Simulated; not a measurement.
# OH2, PBE0: a self-consistent calculation at fixed positions

Program: an electronic-structure code (development build), plane waves with its own PAW datasets. The system is an isolated atom, molecule or cluster in a periodic box.

## Input

Lengths are in Å, energies in eV and positions fractional. Keys for the starting density, mixing and convergence are left out.

```yaml
crystal:
  lattice:
    - [12.919181, 0.0, 0.0]
    - [0.0, 12.173364, 0.0]
    - [0.0, 0.0, 11.900905]
  atoms:
    - { symbol: O, position: [0.51070064, 0.526040826, 0.484809958] }
    - { symbol: H, position: [0.446597767, 0.511753495, 0.491209431] }
    - { symbol: H, position: [0.553402233, 0.473959174, 0.515190042] }
kpoints:
  mp_grid: { grid: [1, 1, 1], shift: [0, 0, 0] }
magnetization:
  spin_polarized: false
scf:
  occupations: { method: fermi_dirac }
hamiltonian:
  pseudopotentials: { kind: paw }
  xc: pbe0
basis:
  ecutwfc: 420
```

## Result

- Free energy: -598.7179 eV per cell, -199.5726 eV per atom (its zero depends on the PAW datasets)
- Valence electrons: 8
- k-points at the start of the run: 1
- Spin: not polarised

Electrons near each atom are the smooth valence density's integral over a sphere (radii in Å: O 0.95, H 0.66). The spheres may overlap, only waves up to 11 Å⁻¹ are summed, and the values aren't ionic charges.

| Atom | Electrons |
|---|---|
| O 1 | 6.16 |
| H 2 | 1.42 |
| H 3 | 1.20 |

Long-wave Fourier components of the smooth valence density, as its integral over the cell times exp(-iG·r), in electrons:

| h k l | d, Å | Re | Im |
|---|---|---|---|
| 1 0 0 | 12.919 | -7.76 | 0.45 |
| 0 1 0 | 12.173 | -7.71 | 1.01 |
| 0 0 1 | 11.901 | -7.76 | -0.60 |
| 1 1 0 | 8.860 | 7.45 | -1.42 |
| 1 -1 0 | 8.860 | 7.52 | 0.57 |
| 1 0 1 | 8.753 | 7.55 | 0.16 |
| 1 0 -1 | 8.753 | 7.51 | -1.01 |
| 0 1 1 | 8.510 | 7.58 | -0.40 |
| 0 1 -1 | 8.510 | 7.38 | -1.56 |
| 1 1 1 | 7.107 | -7.34 | 0.82 |
| 1 1 -1 | 7.107 | -7.11 | 1.93 |
| 1 -1 1 | 7.107 | -7.22 | -1.12 |
| 1 -1 -1 | 7.107 | -7.37 | 0.02 |
| 2 0 0 | 6.460 | 7.11 | -0.83 |

This state isn't known to be the ground state.
